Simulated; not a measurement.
# ZrKS2O8, BLYP: a self-consistent calculation at fixed positions

Program: an electronic-structure code (development build), plane waves with its own PAW datasets. The cell is a known structure type with other elements put in, then strained and with its atoms displaced. It was generated, and needn't be a real material.

## Input

Lengths are in Å, energies in eV and positions fractional. Keys for the starting density, mixing and convergence are left out.

```yaml
crystal:
  lattice:
    - [4.125894, 2.666869, 0.004675]
    - [4.137777, -2.68563, -0.006426]
    - [0.677832, -0.018367, -7.998473]
  atoms:
    - { symbol: Zr, position: [0.003143, 0.997293, 0.002396] }
    - { symbol: K, position: [0.999021, 0.004488, 0.498424] }
    - { symbol: S, position: [0.371169, 0.365184, 0.795541] }
    - { symbol: S, position: [0.627755, 0.633206, 0.202228] }
    - { symbol: O, position: [0.23602, 0.236367, 0.938921] }
    - { symbol: O, position: [0.76117, 0.760844, 0.062982] }
    - { symbol: O, position: [0.313918, 0.308085, 0.629848] }
    - { symbol: O, position: [0.680983, 0.691001, 0.372667] }
    - { symbol: O, position: [0.707681, 0.236021, 0.817864] }
    - { symbol: O, position: [0.757199, 0.297791, 0.176089] }
    - { symbol: O, position: [0.288716, 0.75928, 0.185343] }
    - { symbol: O, position: [0.245244, 0.701414, 0.819993] }
kpoints:
  mp_grid: { grid: [4, 4, 3], shift: [0.5, 0.0, 0.0] }
magnetization:
  spin_polarized: false
scf:
  occupations: { method: fermi_dirac, width: 0.0427 }
  lower_state_search: "off"
hamiltonian:
  pseudopotentials: { kind: paw }
  xc: blyp
basis:
  ecutwfc: 420
```

## Result

- Free energy: -12108.6090 eV per cell, -1009.0508 eV per atom (its zero depends on the PAW datasets)
- Energy extrapolated to zero smearing: -12108.5958 eV per cell
- Valence electrons: 81
- k-points at the start of the run: 24
- Spin: not polarised

Electrons near each atom are the smooth valence density's integral over a sphere (radii in Å: Zr 1.40, K 1.40, S 1.32, O 0.95). The spheres may overlap, only waves up to 11 Å⁻¹ are summed, and the values aren't ionic charges.

| Atom | Electrons |
|---|---|
| Zr 1 | 10.77 |
| K 2 | 7.80 |
| S 3 | 9.58 |
| S 4 | 9.56 |
| O 5 | 6.00 |
| O 6 | 6.03 |
| O 7 | 5.94 |
| O 8 | 5.89 |
| O 9 | 5.95 |
| O 10 | 5.95 |
| O 11 | 5.95 |
| O 12 | 5.94 |

Long-wave Fourier components of the smooth valence density, as its integral over the cell times exp(-iG·r), in electrons:

| h k l | d, Å | Re | Im |
|---|---|---|---|
| 0 0 1 | 7.998 | 17.8 | -0.20 |
| 0 1 0 | 4.496 | 4.62 | -0.07 |
| 1 0 0 | 4.479 | 4.07 | -0.23 |
| 1 1 0 | 4.117 | 15.7 | -0.28 |
| 0 1 1 | 4.005 | 18.6 | 0.02 |
| 0 0 2 | 3.999 | 1.94 | -0.27 |
| 1 0 1 | 3.981 | 18.3 | -0.21 |
| 1 0 -1 | 3.839 | -12.2 | 0.21 |
| 0 1 -1 | 3.839 | -13.3 | 0.08 |
| 1 1 1 | 3.793 | -11.4 | -0.23 |
| 1 1 -1 | 3.541 | 20.3 | 0.43 |
| 0 1 2 | 3.065 | 15.2 | -0.14 |
| 1 0 2 | 3.048 | 16.2 | 0.04 |
| 1 1 2 | 2.998 | -5.34 | -0.47 |

This state isn't known to be the ground state.
